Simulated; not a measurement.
# N2Si2C2, PBE: a self-consistent calculation at fixed positions

Program: an electronic-structure code (development build), plane waves with its own PAW datasets. The cell is strained, with displaced atoms. It was generated, and needn't be a real material.

## Input

Lengths are in Å, energies in eV and positions fractional. Keys for the starting density, mixing and convergence are left out.

```yaml
crystal:
  lattice:
    - [-2.22074, 0.139281, 2.207065]
    - [2.180604, 0.014049, 2.166929]
    - [-0.125232, 4.376248, 0.15333]
  atoms:
    - { symbol: "N", position: [0.959996, 0.523518, 0.210855] }
    - { symbol: "N", position: [0.51804, 0.996495, 0.762947] }
    - { symbol: Si, position: [0.014966, 0.974828, 0.96338] }
    - { symbol: Si, position: [0.475218, 0.435985, 0.474245] }
    - { symbol: C, position: [0.966886, 0.516202, 0.75962] }
    - { symbol: C, position: [0.494699, 0.936936, 0.249932] }
kpoints:
  mp_grid: { grid: [6, 6, 4], shift: [0.0, 0.5, 0.0] }
magnetization:
  spin_polarized: false
scf:
  occupations: { method: fermi_dirac }
  lower_state_search: "off"
hamiltonian:
  pseudopotentials: { kind: paw }
  xc: pbe
basis:
  ecutwfc: 420
```

## Result

- Free energy: -2528.5628 eV per cell, -421.4271 eV per atom (its zero depends on the PAW datasets)
- Energy extrapolated to zero smearing: -2528.5250 eV per cell
- Valence electrons: 26
- k-points at the start of the run: 72
- Spin: not polarised

Electrons near each atom are the smooth valence density's integral over a sphere (radii in Å: N 1.02, Si 1.40, C 1.06). The spheres may overlap, only waves up to 11 Å⁻¹ are summed, and the values aren't ionic charges.

| Atom | Electrons |
|---|---|
| N 1 | 5.14 |
| N 2 | 5.19 |
| Si 3 | 6.70 |
| Si 4 | 5.65 |
| C 5 | 4.27 |
| C 6 | 4.21 |

Long-wave Fourier components of the smooth valence density, as its integral over the cell times exp(-iG·r), in electrons:

| h k l | d, Å | Re | Im |
|---|---|---|---|
| 0 0 1 | 4.363 | 1.49 | 0.27 |
| 1 0 0 | 3.121 | -0.13 | 1.32 |
| 0 1 0 | 3.074 | -0.02 | 1.53 |
| 1 0 1 | 2.653 | 1.98 | -1.01 |
| 0 1 1 | 2.524 | 1.37 | 2.58 |
| 0 1 -1 | 2.502 | -0.27 | -1.68 |
| 1 0 -1 | 2.438 | 1.65 | 1.61 |
| 1 -1 0 | 2.198 | -7.23 | -0.72 |
| 1 1 0 | 2.183 | -7.31 | -0.60 |
| 0 0 2 | 2.182 | -7.22 | -0.22 |
| 1 -1 1 | 2.009 | -0.87 | -0.50 |
| 1 1 1 | 2.009 | -1.57 | -0.21 |
| 1 -1 -1 | 1.920 | -0.36 | -0.04 |
| 1 1 -1 | 1.900 | 0.13 | 0.28 |

This state isn't known to be the ground state.
